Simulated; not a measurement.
# O8Ag4Al4, r2SCAN: a self-consistent calculation at fixed positions

Program: an electronic-structure code (development build), plane waves with its own PAW datasets. The cell is disordered. It was generated, and needn't be a real material.

## Input

Lengths are in Å, energies in eV and positions fractional. Keys for the starting density, mixing and convergence are left out.

```yaml
crystal:
  lattice:
    - [6.878483, 1.006664, 0.742764]
    - [0.840774, 5.939914, 0.645572]
    - [-0.501875, -0.040141, 5.368405]
  atoms:
    - { symbol: O, position: [0.312292, 0.264133, 0.904277] }
    - { symbol: O, position: [0.387382, 0.249982, 0.487647] }
    - { symbol: O, position: [0.05907, 0.023323, 0.315703] }
    - { symbol: O, position: [0.733415, 0.559413, 0.462859] }
    - { symbol: O, position: [0.546437, 0.094841, 0.756631] }
    - { symbol: O, position: [0.739686, 0.227209, 0.522406] }
    - { symbol: O, position: [0.897003, 0.567136, 0.90975] }
    - { symbol: O, position: [0.465359, 0.419188, 0.715583] }
    - { symbol: Ag, position: [0.800855, 0.966677, 0.069789] }
    - { symbol: Ag, position: [0.197642, 0.674066, 0.958857] }
    - { symbol: Ag, position: [0.048605, 0.299013, 0.611296] }
    - { symbol: Ag, position: [0.404878, 0.949097, 0.222979] }
    - { symbol: Al, position: [0.221785, 0.646289, 0.462519] }
    - { symbol: Al, position: [0.544684, 0.431756, 0.21152] }
    - { symbol: Al, position: [0.851512, 0.84164, 0.580953] }
    - { symbol: Al, position: [0.5717, 0.711139, 0.820542] }
kpoints:
  mp_grid: { grid: [3, 3, 4], shift: [0.5, 0.5, 0.0] }
magnetization:
  spin_polarized: false
scf:
  occupations: { method: methfessel_paxton, width: 0.1496 }
  lower_state_search: "off"
hamiltonian:
  pseudopotentials: { kind: paw }
  xc: r2scan
basis:
  ecutwfc: 500
```

## Result

- Free energy: -37102.0474 eV per cell, -2318.8780 eV per atom (its zero depends on the PAW datasets)
- Energy extrapolated to zero smearing: -37102.0471 eV per cell
- Valence electrons: 136
- k-points at the start of the run: 19
- Spin: not polarised

Electrons near each atom are the smooth valence density's integral over a sphere (radii in Å: O 0.95, Ag 1.40, Al 1.40). The spheres may overlap, only waves up to 11 Å⁻¹ are summed, and the values aren't ionic charges.

| Atom | Electrons |
|---|---|
| O 1 | 5.40 |
| O 2 | 5.50 |
| O 3 | 5.47 |
| O 4 | 5.49 |
| O 5 | 5.41 |
| O 6 | 5.45 |
| O 7 | 5.49 |
| O 8 | 5.48 |
| Ag 9 | 17.99 |
| Ag 10 | 18.08 |
| Ag 11 | 17.91 |
| Ag 12 | 17.98 |
| Al 13 | 2.06 |
| Al 14 | 1.86 |
| Al 15 | 1.94 |
| Al 16 | 1.99 |

Long-wave Fourier components of the smooth valence density, as the integral over the cell of the density times exp(-iG·r), in electrons:

| h k l | d, Å | Re | Im |
|---|---|---|---|
| 1 0 0 | 6.690 | 2.65 | -9.61 |
| 0 1 0 | 5.753 | 12.5 | -7.18 |
| 0 0 1 | 5.372 | 8.84 | 2.60 |
| 1 1 0 | 5.165 | -8.89 | 9.20 |
| 1 0 -1 | 4.214 | -2.63 | -13.9 |
| 1 0 1 | 4.163 | 2.34 | 3.50 |
| 0 1 1 | 4.106 | 28.2 | 2.60 |
| 1 1 1 | 3.856 | -5.42 | 26.3 |
| 1 -1 0 | 3.845 | -12.0 | 8.25 |
| 0 1 -1 | 3.768 | -6.23 | 61.1 |
| 1 1 -1 | 3.603 | 15.3 | 32.4 |
| 2 0 0 | 3.345 | -4.43 | 11.2 |
| 2 1 0 | 3.344 | 0.07 | -3.80 |
| 1 -1 -1 | 3.227 | -5.27 | 2.48 |

This state isn't known to be the ground state.
